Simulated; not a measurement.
# Tl2GeSe4, ωPBEh: a self-consistent calculation at fixed positions

Program: an electronic-structure code (development build), plane waves with its own PAW datasets. The cell is a known structure type with other elements put in, at an estimated volume. It was generated, and needn't be a real material.

## Input

Lengths are in Å, energies in eV and positions fractional. Keys for the starting density, mixing and convergence are left out.

```yaml
crystal:
  lattice:
    - [0.0, 5.768687, 0.0]
    - [5.768687, 0.0, 0.0]
    - [2.884343, 2.884343, -5.718249]
  atoms:
    - { symbol: Tl, position: [0.25, 0.75, 0.5] }
    - { symbol: Ge, position: [0.75, 0.25, 0.5] }
    - { symbol: Se, position: [0.8816, 0.3103, 0.7628] }
    - { symbol: Se, position: [0.6897, 0.6444, 0.2372] }
    - { symbol: Se, position: [0.3556, 0.9269, 0.7628] }
    - { symbol: Se, position: [0.0731, 0.1184, 0.2372] }
    - { symbol: Tl, position: [0.5, 0.5, 0.0] }
kpoints:
  mp_grid: { grid: [2, 2, 2], shift: [0, 0, 0] }
magnetization:
  spin_polarized: false
scf:
  occupations: { method: fermi_dirac, width: 0.021 }
hamiltonian:
  pseudopotentials: { kind: paw }
  xc: wpbeh
basis:
  ecutwfc: 420
```

## Result

The hybrid ran on the mesh above. Its free energy and density were then corrected to a 4×4×3 mesh, by adding the change that a PBE run showed between the two meshes.

- Free energy: -49048.2502 eV per cell, -7006.8929 eV per atom (its zero depends on the PAW datasets)
- Valence electrons: 104
- k-points at the start of the run: 4
- Spin: not polarised

Electrons near each atom are the smooth valence density's integral over a sphere (radii in Å: Tl 1.40, Ge 1.40, Se 1.40). The spheres may overlap, only waves up to 11 Å⁻¹ are summed, and the values aren't ionic charges.

| Atom | Electrons |
|---|---|
| Tl 1 | 11.36 |
| Ge 2 | 13.02 |
| Se 3 | 15.02 |
| Se 4 | 15.02 |
| Se 5 | 15.02 |
| Se 6 | 15.02 |
| Tl 7 | 11.37 |

Long-wave Fourier components of the smooth valence density, as its integral over the cell times exp(-iG·r), in electrons:

| h k l | d, Å | Re | Im |
|---|---|---|---|
| 0 0 1 | 5.718 | -7.69 | 0.00 |
| 0 1 0 | 5.151 | -1.20 | -6.95 |
| 0 1 1 | 5.151 | -1.20 | 6.95 |
| 1 0 0 | 5.151 | -1.20 | 6.95 |
| 1 0 1 | 5.151 | -1.20 | -6.95 |
| 1 1 1 | 4.079 | -9.43 | 0.00 |
| 1 -1 0 | 4.079 | -9.43 | 0.00 |
| 1 1 0 | 3.321 | 25.5 | -43.0 |
| 1 1 2 | 3.321 | 25.5 | 43.0 |
| 1 -1 1 | 3.321 | 25.5 | -43.0 |
| 1 -1 -1 | 3.321 | 25.5 | 43.0 |
| 0 1 2 | 3.180 | -13.4 | 2.46 |
| 0 1 -1 | 3.180 | -13.4 | -2.47 |
| 1 0 2 | 3.180 | -13.4 | -2.46 |

This state isn't known to be the ground state.
